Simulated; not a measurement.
# ZrO2H, r2SCAN: a self-consistent calculation at fixed positions

Program: an electronic-structure code (development build), plane waves with its own PAW datasets. The system is an isolated atom, molecule or cluster in a periodic box.

## Input

Lengths are in Å, energies in eV and positions fractional. Keys for the starting density, mixing and convergence are left out.

```yaml
crystal:
  lattice:
    - [11.833468, 0.0, 0.0]
    - [0.0, 12.505626, 0.0]
    - [0.0, 0.0, 12.358154]
  atoms:
    - { symbol: Zr, position: [0.446503835, 0.539371282, 0.47090102] }
    - { symbol: O, position: [0.403742832, 0.382042271, 0.527418668] }
    - { symbol: O, position: [0.596257168, 0.52458349, 0.386601263] }
    - { symbol: H, position: [0.487564222, 0.617957729, 0.613398737] }
kpoints:
  mp_grid: { grid: [1, 1, 1], shift: [0.0, 0.0, 0.0] }
magnetization:
  spin_polarized: true
scf:
  occupations: { method: methfessel_paxton, width: 0.0727 }
hamiltonian:
  pseudopotentials: { kind: paw }
  xc: r2scan
basis:
  ecutwfc: 500
```

## Result

- Free energy: -5343.0249 eV per cell, -1335.7562 eV per atom (its zero depends on the PAW datasets)
- Energy extrapolated to zero smearing: -5343.0249 eV per cell
- Valence electrons: 25
- k-points at the start of the run: 1
- Spin: collinear
- Total spin moment of the cell: about 1.0 μB

Electrons near each atom are the smooth valence density's integral over a sphere (radii in Å: Zr 1.40, O 0.95, H 0.66). The spheres may overlap, only waves up to 11 Å⁻¹ are summed, and the values aren't ionic charges. The spin moments are the program's own, from other spheres that don't overlap.

| Atom | Electrons | Spin moment, μB |
|---|---|---|
| Zr 1 | 9.89 | -0.12 |
| O 2 | 5.35 | 0.76 |
| O 3 | 5.42 | 0.40 |
| H 4 | 0.60 | 0.01 |

Long-wave Fourier components of the smooth valence density, as its integral over the cell times exp(-iG·r), in electrons:

| h k l | d, Å | Re | Im |
|---|---|---|---|
| 0 1 0 | 12.506 | -21.9 | 0.06 |
| 0 0 1 | 12.358 | -22.1 | -4.07 |
| 1 0 0 | 11.834 | -21.4 | -3.33 |
| 0 1 1 | 8.790 | 20.4 | 4.74 |
| 0 1 -1 | 8.790 | 18.1 | -3.98 |
| 1 1 0 | 8.595 | 16.6 | 1.76 |
| 1 -1 0 | 8.595 | 20.9 | 2.69 |
| 1 0 1 | 8.547 | 21.4 | 7.29 |
| 1 0 -1 | 8.547 | 16.5 | 0.60 |
| 1 1 1 | 7.056 | -17.8 | -6.49 |
| 1 1 -1 | 7.056 | -11.5 | 0.89 |
| 1 -1 1 | 7.056 | -19.8 | -6.45 |
| 1 -1 -1 | 7.056 | -17.2 | 0.58 |
| 0 2 0 | 6.253 | 14.4 | -1.39 |

This state isn't known to be the ground state.
